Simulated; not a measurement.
# ScBr3S4Sb4, PBE: a self-consistent calculation at fixed positions

Program: an electronic-structure code (development build), plane waves with its own PAW datasets. The cell is a crystal's, with a point defect. It was generated, and needn't be a real material.

## Input

Lengths are in Å, energies in eV and positions fractional. Keys for the starting density, mixing and convergence are left out.

```yaml
crystal:
  lattice:
    - [8.08995, 0.039914, -0.057137]
    - [0.047343, 9.629747, -0.024623]
    - [-0.027486, -0.009986, 3.917487]
  atoms:
    - { symbol: Sc, position: [0.511003, 0.820439, 0.248338] }
    - { symbol: Br, position: [0.480613, 0.188467, 0.765695] }
    - { symbol: Br, position: [0.007264, 0.672673, 0.253764] }
    - { symbol: Br, position: [0.994702, 0.325536, 0.75603] }
    - { symbol: S, position: [0.836937, 0.048812, 0.249017] }
    - { symbol: S, position: [0.169555, 0.95328, 0.753314] }
    - { symbol: S, position: [0.324339, 0.454772, 0.258276] }
    - { symbol: S, position: [0.658614, 0.552752, 0.732509] }
    - { symbol: Sb, position: [0.123453, 0.140566, 0.259015] }
    - { symbol: Sb, position: [0.88146, 0.872265, 0.731561] }
    - { symbol: Sb, position: [0.62432, 0.363311, 0.265477] }
    - { symbol: Sb, position: [0.374735, 0.631404, 0.765068] }
kpoints:
  mp_grid: { grid: [3, 2, 5], shift: [0.0, 0.0, 0.0] }
magnetization:
  spin_polarized: false
scf:
  occupations: { method: fermi_dirac }
  lower_state_search: "off"
hamiltonian:
  pseudopotentials: { kind: paw }
  xc: pbe
total_charge: 1
basis:
  ecutwfc: 420
```

## Result

- Free energy: -40041.5975 eV per cell, -3336.7998 eV per atom (its zero depends on the PAW datasets)
- Energy extrapolated to zero smearing: -40041.5010 eV per cell
- Valence electrons: 115
- k-points at the start of the run: 16
- Spin: not polarised

Electrons near each atom are the smooth valence density's integral over a sphere (radii in Å: Sc 1.40, Br 1.40, S 1.32, Sb 1.40). The spheres may overlap, only waves up to 11 Å⁻¹ are summed, and the values aren't ionic charges.

| Atom | Electrons |
|---|---|
| Sc 1 | 9.27 |
| Br 2 | 6.02 |
| Br 3 | 5.99 |
| Br 4 | 6.02 |
| S 5 | 5.32 |
| S 6 | 5.30 |
| S 7 | 5.23 |
| S 8 | 5.31 |
| Sb 9 | 12.88 |
| Sb 10 | 12.95 |
| Sb 11 | 12.86 |
| Sb 12 | 13.11 |

Long-wave Fourier components of the smooth valence density, as its integral over the cell times exp(-iG·r), in electrons:

| h k l | d, Å | Re | Im |
|---|---|---|---|
| 0 1 0 | 9.629 | 0.74 | 2.35 |
| 1 0 0 | 8.089 | -3.04 | -0.95 |
| 1 1 0 | 6.224 | 22.1 | -2.61 |
| 1 -1 0 | 6.164 | 23.0 | 4.41 |
| 0 2 0 | 4.815 | -5.80 | 2.46 |
| 1 2 0 | 4.155 | -20.3 | -1.75 |
| 1 -2 0 | 4.120 | 26.6 | 2.68 |
| 2 0 0 | 4.045 | 13.9 | -0.28 |
| 0 0 1 | 3.917 | -1.79 | -3.20 |
| 2 1 0 | 3.742 | -23.3 | 4.14 |
| 2 -1 0 | 3.716 | 26.1 | -2.94 |
| 0 1 -1 | 3.635 | 16.9 | 1.58 |
| 0 1 1 | 3.622 | -17.8 | -0.59 |
| 1 0 -1 | 3.545 | -2.23 | -4.96 |

This state isn't known to be the ground state.
